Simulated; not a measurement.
# Gd6Ag4, PBE: a self-consistent calculation at fixed positions

Program: an electronic-structure code (development build), plane waves with its own PAW datasets. The cell is a known structure type with other elements put in, at an estimated volume. It was generated, and needn't be a real material.

## Input

Lengths are in Å, energies in eV and positions fractional. Keys for the starting density, mixing and convergence are left out.

```yaml
crystal:
  lattice:
    - [8.54462302, 0.0, 0.0]
    - [0.0, 8.54462302, 0.0]
    - [0.0, 0.0, 4.38511008]
  atoms:
    - { symbol: Gd, position: [0.181, 0.681, 0.5], spin: 7.0 }
    - { symbol: Gd, position: [0.319, 0.181, 0.5], spin: 7.0 }
    - { symbol: Gd, position: [0.819, 0.319, 0.5], spin: 7.0 }
    - { symbol: Gd, position: [0.681, 0.819, 0.5], spin: 7.0 }
    - { symbol: Ag, position: [0.389, 0.889, 0.0] }
    - { symbol: Ag, position: [0.111, 0.389, 0.0] }
    - { symbol: Ag, position: [0.611, 0.111, 0.0] }
    - { symbol: Ag, position: [0.889, 0.611, 0.0] }
    - { symbol: Gd, position: [0.0, 0.0, 0.0], spin: 7.0 }
    - { symbol: Gd, position: [0.5, 0.5, 0.0], spin: 7.0 }
kpoints:
  mp_grid: { grid: [2, 2, 4], shift: [0.0, 0.0, 0.5] }
magnetization:
  spin_polarized: true
scf:
  occupations: { method: fermi_dirac }
hamiltonian:
  pseudopotentials: { kind: paw }
  xc: pbe
basis:
  ecutwfc: 420
```

## Result

- Free energy: -86356.9442 eV per cell, -8635.6944 eV per atom (its zero depends on the PAW datasets)
- Energy extrapolated to zero smearing: -86356.5136 eV per cell
- Valence electrons: 184
- k-points at the start of the run: 6
- Spin: collinear
- Total spin moment of the cell: about 45.0 μB

Electrons near each atom are the smooth valence density's integral over a sphere (radii in Å: Gd 1.40, Ag 1.40). The spheres may overlap, only waves up to 11 Å⁻¹ are summed, and the values aren't ionic charges. The spin moments are the program's own, from other spheres that don't overlap.

| Atom | Electrons | Spin moment, μB |
|---|---|---|
| Gd 1 | 15.56 | 7.05 |
| Gd 2 | 15.56 | 7.05 |
| Gd 3 | 15.56 | 7.05 |
| Gd 4 | 15.56 | 7.05 |
| Ag 5 | 18.05 | 0.01 |
| Ag 6 | 18.05 | 0.01 |
| Ag 7 | 18.05 | 0.01 |
| Ag 8 | 18.05 | 0.01 |
| Gd 9 | 15.60 | 7.19 |
| Gd 10 | 15.60 | 7.19 |

Long-wave Fourier components of the smooth valence density, as its integral over the cell times exp(-iG·r), in electrons:

| h k l | d, Å | Re | Im |
|---|---|---|---|
| 1 1 0 | 6.042 | -20.3 | 0.00 |
| 1 -1 0 | 6.042 | -20.3 | 0.00 |
| 0 0 1 | 4.385 | 35.4 | 0.00 |
| 0 2 0 | 4.272 | 2.98 | 0.00 |
| 2 0 0 | 4.272 | 2.98 | 0.00 |
| 1 2 0 | 3.821 | 2.83 | 0.00 |
| 1 -2 0 | 3.821 | -2.83 | 0.00 |
| 2 1 0 | 3.821 | -2.83 | 0.00 |
| 2 -1 0 | 3.821 | 2.83 | 0.00 |
| 1 1 1 | 3.549 | -1.26 | 0.00 |
| 1 1 -1 | 3.549 | -1.26 | 0.00 |
| 1 -1 1 | 3.549 | -1.26 | 0.00 |
| 1 -1 -1 | 3.549 | -1.26 | 0.00 |
| 0 2 1 | 3.060 | 57.2 | 0.00 |

This state isn't known to be the ground state.
